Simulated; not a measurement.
# O3CrCe, PBE +U: a self-consistent calculation at fixed positions

Program: an electronic-structure code (development build), plane waves with its own PAW datasets. The cell matches entry 4124862 of the Crystallography Open Database, at 0.965 times its volume per atom.

## Input

Lengths are in Å, energies in eV and positions fractional. Keys for the starting density, mixing and convergence are left out.

```yaml
crystal:
  lattice:
    - [3.8437864, 0.0, 0.0]
    - [0.0, 3.8437864, 0.0]
    - [0.0, 0.0, 3.8437864]
  atoms:
    - { symbol: O, position: [0.5, 0.5, 0.0] }
    - { symbol: O, position: [0.0, 0.5, 0.5] }
    - { symbol: O, position: [0.5, 0.0, 0.5] }
    - { symbol: Cr, position: [0.5, 0.5, 0.5] }
    - { symbol: Ce, position: [0.0, 0.0, 0.0] }
kpoints:
  mp_grid: { grid: [5, 5, 5], shift: [0.0, 0.0, 0.0] }
magnetization:
  spin_polarized: true
scf:
  occupations: { method: gaussian, width: 0.1343 }
hamiltonian:
  pseudopotentials: { kind: paw }
  xc: pbe
  hubbard:
    projectors: all-electron-ortho-atomic
    sites:
      - { species: Ce, l: f, u: 6.74, j: 0.66 }
      - { species: Cr, l: d, u: 3.14, j: 0.72 }
basis:
  ecutwfc: 420
```

## Result

- Free energy: -11659.2827 eV per cell, -2331.8565 eV per atom (its zero depends on the PAW datasets)
- Energy extrapolated to zero smearing: -11659.2827 eV per cell
- Valence electrons: 44
- k-points at the start of the run: 63 (the crystal's symmetry wasn't imposed)
- Spin: collinear
- Total spin moment of the cell: about 4.0 μB

Electrons near each atom are the smooth valence density's integral over a sphere (radii in Å: O 0.95, Cr 1.40, Ce 1.40). The spheres may overlap, only waves up to 11 Å⁻¹ are summed, and the values aren't ionic charges. The spin moments are the program's own, from other spheres that don't overlap.

| Atom | Electrons | Spin moment, μB |
|---|---|---|
| O 1 | 5.77 | 0.04 |
| O 2 | 5.77 | 0.04 |
| O 3 | 5.77 | 0.04 |
| Cr 4 | 14.71 | 2.25 |
| Ce 5 | 9.17 | 0.99 |

Long-wave Fourier components of the smooth valence density, as the integral over the cell of the density times exp(-iG·r), in electrons:

| h k l | d, Å | Re | Im |
|---|---|---|---|
| 0 0 1 | 3.844 | -9.34 | 0.00 |
| 0 1 0 | 3.844 | -9.34 | 0.00 |
| 1 0 0 | 3.844 | -9.34 | 0.00 |
| 0 1 1 | 2.718 | 8.27 | 0.00 |
| 0 1 -1 | 2.718 | 8.29 | 0.00 |
| 1 0 1 | 2.718 | 8.27 | 0.00 |
| 1 0 -1 | 2.718 | 8.29 | 0.00 |
| 1 1 0 | 2.718 | 8.27 | 0.00 |
| 1 -1 0 | 2.718 | 8.29 | 0.00 |
| 1 1 1 | 2.219 | 5.41 | 0.00 |
| 1 1 -1 | 2.219 | 5.38 | 0.00 |
| 1 -1 1 | 2.219 | 5.38 | 0.00 |
| 1 -1 -1 | 2.219 | 5.38 | 0.00 |
| 0 0 2 | 1.922 | 16.2 | 0.00 |

This state isn't known to be the ground state. An open f shell has many self-consistent states, and a run often ends in a higher one.
